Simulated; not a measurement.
# Ce2Cl2Si4, PBE: a self-consistent calculation at fixed positions

Program: an electronic-structure code (development build), plane waves with its own PAW datasets. The cell is a known structure type with other elements put in, then strained and with its atoms displaced. It was generated, and needn't be a real material.

## Input

Lengths are in Å, energies in eV and positions fractional. Keys for the starting density, mixing and convergence are left out.

```yaml
crystal:
  lattice:
    - [4.478233, -0.021743, -0.053153]
    - [2.281502, -8.736187, -0.004838]
    - [0.052533, 0.011021, -4.377883]
  atoms:
    - { symbol: Ce, position: [0.119657, 0.793075, 0.737676] }
    - { symbol: Ce, position: [0.85449, 0.195541, 0.258133] }
    - { symbol: Cl, position: [0.310246, 0.362091, 0.794018] }
    - { symbol: Cl, position: [0.658731, 0.644164, 0.253431] }
    - { symbol: Si, position: [0.750834, 0.49801, 0.744316] }
    - { symbol: Si, position: [0.213565, 0.49846, 0.248759] }
    - { symbol: Si, position: [0.452918, 0.084848, 0.749903] }
    - { symbol: Si, position: [0.534552, 0.910601, 0.295938] }
kpoints:
  mp_grid: { grid: [4, 2, 4], shift: [0.5, 0.0, 0.5] }
magnetization:
  spin_polarized: false
scf:
  occupations: { method: fermi_dirac }
  lower_state_search: "off"
hamiltonian:
  pseudopotentials: { kind: paw }
  xc: pbe
basis:
  ecutwfc: 420
```

## Result

- Free energy: -17851.1679 eV per cell, -2231.3960 eV per atom (its zero depends on the PAW datasets)
- Energy extrapolated to zero smearing: -17850.9086 eV per cell
- Valence electrons: 54
- k-points at the start of the run: 16
- Spin: not polarised

Electrons near each atom are the smooth valence density's integral over a sphere (radii in Å: Ce 1.40, Cl 1.28, Si 1.40). The spheres may overlap, only waves up to 11 Å⁻¹ are summed, and the values aren't ionic charges.

| Atom | Electrons |
|---|---|
| Ce 1 | 9.28 |
| Ce 2 | 9.27 |
| Cl 3 | 6.37 |
| Cl 4 | 6.37 |
| Si 5 | 3.14 |
| Si 6 | 3.20 |
| Si 7 | 3.21 |
| Si 8 | 3.27 |

Long-wave Fourier components of the smooth valence density, as its integral over the cell times exp(-iG·r), in electrons:

| h k l | d, Å | Re | Im |
|---|---|---|---|
| 0 1 0 | 8.725 | -2.70 | 0.39 |
| 0 0 1 | 4.377 | -0.48 | -0.10 |
| 0 2 0 | 4.362 | -7.43 | -0.63 |
| 1 1 0 | 4.347 | 4.56 | 0.94 |
| 1 0 0 | 4.327 | 1.54 | 0.25 |
| 0 1 -1 | 3.920 | 2.18 | -1.11 |
| 0 1 1 | 3.904 | -4.98 | -1.86 |
| 1 2 0 | 3.565 | 4.86 | 0.18 |
| 1 -1 0 | 3.531 | -0.41 | 0.59 |
| 1 1 1 | 3.119 | -9.47 | 0.28 |
| 1 0 1 | 3.115 | 11.3 | -0.08 |
| 0 2 -1 | 3.098 | 10.4 | 0.63 |
| 0 2 1 | 3.082 | -10.0 | 0.59 |
| 1 1 -1 | 3.051 | 7.97 | 1.70 |

This state isn't known to be the ground state.
